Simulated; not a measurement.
# K2O4CaMg2As2, a composed functional: a self-consistent calculation at fixed positions

Program: an electronic-structure code (development build), plane waves with its own PAW datasets. The cell is a stack of two films. It was generated, and needn't be a real material.

## Input

Lengths are in Å, energies in eV and positions fractional. Keys for the starting density, mixing and convergence are left out.

```yaml
crystal:
  lattice:
    - [4.395759, -0.166751, 0.103998]
    - [2.34229, -3.675413, 0.137101]
    - [0.347169, -0.328041, 14.281881]
  atoms:
    - { symbol: K, position: [0.799272, 0.913731, 0.09992] }
    - { symbol: K, position: [0.127872, 0.252658, 0.343819] }
    - { symbol: O, position: [0.190214, 0.227656, 0.158672] }
    - { symbol: O, position: [0.464918, 0.581788, 0.387489] }
    - { symbol: O, position: [0.513732, 0.552572, 0.048457] }
    - { symbol: O, position: [0.838334, 0.908032, 0.282158] }
    - { symbol: Ca, position: [0.924471, 0.9655, 0.511154] }
    - { symbol: Mg, position: [0.260348, 0.31443, 0.848308] }
    - { symbol: Mg, position: [0.603257, 0.601248, 0.712806] }
    - { symbol: As, position: [0.269126, 0.265175, 0.642696] }
    - { symbol: As, position: [0.614869, 0.59451, 0.925536] }
kpoints:
  mp_grid: { grid: [5, 5, 2], shift: [0.0, 0.0, 0.0] }
magnetization:
  spin_polarized: false
scf:
  occupations: { method: fermi_dirac }
  lower_state_search: "off"
hamiltonian:
  pseudopotentials: { kind: paw }
  xc: { exchange: { rpbe: 0.81, pbe: 0.19 }, correlation: lyp }
basis:
  ecutwfc: 420
```

## Result

- Free energy: -20754.8082 eV per cell, -1886.8007 eV per atom (its zero depends on the PAW datasets)
- Energy extrapolated to zero smearing: -20754.5891 eV per cell
- Valence electrons: 102
- k-points at the start of the run: 26
- Spin: not polarised

Electrons near each atom are the smooth valence density's integral over a sphere (radii in Å: K 1.40, O 0.95, Ca 1.40, Mg 1.40, As 1.40). The spheres may overlap, only waves up to 11 Å⁻¹ are summed, and the values aren't ionic charges.

| Atom | Electrons |
|---|---|
| K 1 | 7.99 |
| K 2 | 7.99 |
| O 3 | 5.27 |
| O 4 | 5.41 |
| O 5 | 5.53 |
| O 6 | 5.25 |
| Ca 7 | 8.34 |
| Mg 8 | 8.96 |
| Mg 9 | 8.97 |
| As 10 | 14.21 |
| As 11 | 14.36 |

Long-wave Fourier components of the smooth valence density, as its integral over the cell times exp(-iG·r), in electrons:

| h k l | d, Å | Re | Im |
|---|---|---|---|
| 0 0 1 | 14.259 | 3.14 | 7.26 |
| 0 0 2 | 7.130 | -0.25 | 0.05 |
| 0 0 3 | 4.753 | 12.1 | 2.19 |
| 1 1 0 | 3.872 | -8.96 | -7.56 |
| 1 1 1 | 3.798 | 8.08 | -14.9 |
| 1 1 -1 | 3.678 | -8.65 | -0.85 |
| 1 0 0 | 3.617 | -10.2 | -3.75 |
| 0 1 0 | 3.581 | -12.5 | -7.08 |
| 0 0 4 | 3.565 | -21.0 | 4.59 |
| 1 0 1 | 3.519 | -5.84 | -4.51 |
| 0 1 1 | 3.510 | -6.60 | -7.81 |
| 1 1 2 | 3.497 | 26.8 | 8.71 |
| 1 0 -1 | 3.493 | -18.5 | 24.2 |
| 0 1 -1 | 3.438 | -15.9 | 23.9 |

This state isn't known to be the ground state.
